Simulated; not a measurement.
# S8As4Au2P2, r2SCAN: a self-consistent calculation at fixed positions

Program: an electronic-structure code (development build), plane waves with its own PAW datasets. The cell is a known structure type with other elements put in, then strained and with its atoms displaced. It was generated, and needn't be a real material.

## Input

Lengths are in Å, energies in eV and positions fractional. Keys for the starting density, mixing and convergence are left out.

```yaml
crystal:
  lattice:
    - [6.199394, -0.01002, 0.031691]
    - [-0.010346, 6.432445, -0.026819]
    - [-0.545911, -0.035931, 8.878591]
  atoms:
    - { symbol: S, position: [0.882389, 0.489912, 0.235023] }
    - { symbol: S, position: [0.124625, 0.979854, 0.768411] }
    - { symbol: S, position: [0.126717, 0.497714, 0.767256] }
    - { symbol: S, position: [0.885517, 1.8e-05, 0.225979] }
    - { symbol: As, position: [0.425002, 0.269034, 0.153577] }
    - { symbol: As, position: [0.586333, 0.760404, 0.843264] }
    - { symbol: S, position: [0.280209, 0.25336, 0.514534] }
    - { symbol: S, position: [0.68705, 0.750078, 0.492565] }
    - { symbol: Au, position: [0.996499, 0.497689, 0.004839] }
    - { symbol: Au, position: [0.017395, 0.006, 0.997068] }
    - { symbol: P, position: [0.276621, 0.256187, 0.733543] }
    - { symbol: P, position: [0.72116, 0.756555, 0.272419] }
    - { symbol: As, position: [0.785803, 0.244092, 0.538761] }
    - { symbol: As, position: [0.216863, 0.735721, 0.467242] }
    - { symbol: S, position: [0.562225, 0.24885, 0.828245] }
    - { symbol: S, position: [0.447671, 0.736137, 0.145139] }
kpoints:
  mp_grid: { grid: [3, 3, 2], shift: [0.5, 0.0, 0.5] }
magnetization:
  spin_polarized: false
scf:
  occupations: { method: methfessel_paxton, width: 0.0178 }
  lower_state_search: "off"
hamiltonian:
  pseudopotentials: { kind: paw }
  xc: r2scan
basis:
  ecutwfc: 500
```

## Result

- Free energy: -54541.6766 eV per cell, -3408.8548 eV per atom (its zero depends on the PAW datasets)
- Energy extrapolated to zero smearing: -54541.6765 eV per cell
- Valence electrons: 156
- k-points at the start of the run: 9
- Spin: not polarised

Electrons near each atom are the smooth valence density's integral over a sphere (radii in Å: S 1.32, As 1.40, Au 1.40, P 1.39). The spheres may overlap, only waves up to 11 Å⁻¹ are summed, and the values aren't ionic charges.

| Atom | Electrons |
|---|---|
| S 1 | 5.65 |
| S 2 | 5.65 |
| S 3 | 5.80 |
| S 4 | 5.73 |
| As 5 | 13.46 |
| As 6 | 13.46 |
| S 7 | 5.43 |
| S 8 | 5.38 |
| Au 9 | 18.01 |
| Au 10 | 18.08 |
| P 11 | 6.39 |
| P 12 | 6.05 |
| As 13 | 13.42 |
| As 14 | 13.43 |
| S 15 | 5.46 |
| S 16 | 5.37 |

Long-wave Fourier components of the smooth valence density, as its integral over the cell times exp(-iG·r), in electrons:

| h k l | d, Å | Re | Im |
|---|---|---|---|
| 0 0 1 | 8.881 | 20.5 | 1.23 |
| 0 1 0 | 6.432 | -1.96 | -0.69 |
| 1 0 0 | 6.190 | 16.7 | -1.15 |
| 0 1 -1 | 5.230 | 1.58 | -3.67 |
| 1 0 -1 | 5.218 | 12.4 | -0.36 |
| 0 1 1 | 5.189 | -0.81 | 2.57 |
| 1 0 1 | 4.949 | 14.2 | -1.20 |
| 1 -1 0 | 4.468 | -0.77 | 2.41 |
| 1 1 0 | 4.452 | 2.39 | -0.29 |
| 0 0 2 | 4.441 | 26.0 | -2.20 |
| 1 1 -1 | 4.056 | -29.4 | -1.49 |
| 1 -1 -1 | 4.049 | 30.3 | -1.70 |
| 1 -1 1 | 3.937 | 9.55 | -3.63 |
| 1 1 1 | 3.908 | -7.62 | -3.62 |

This state isn't known to be the ground state.
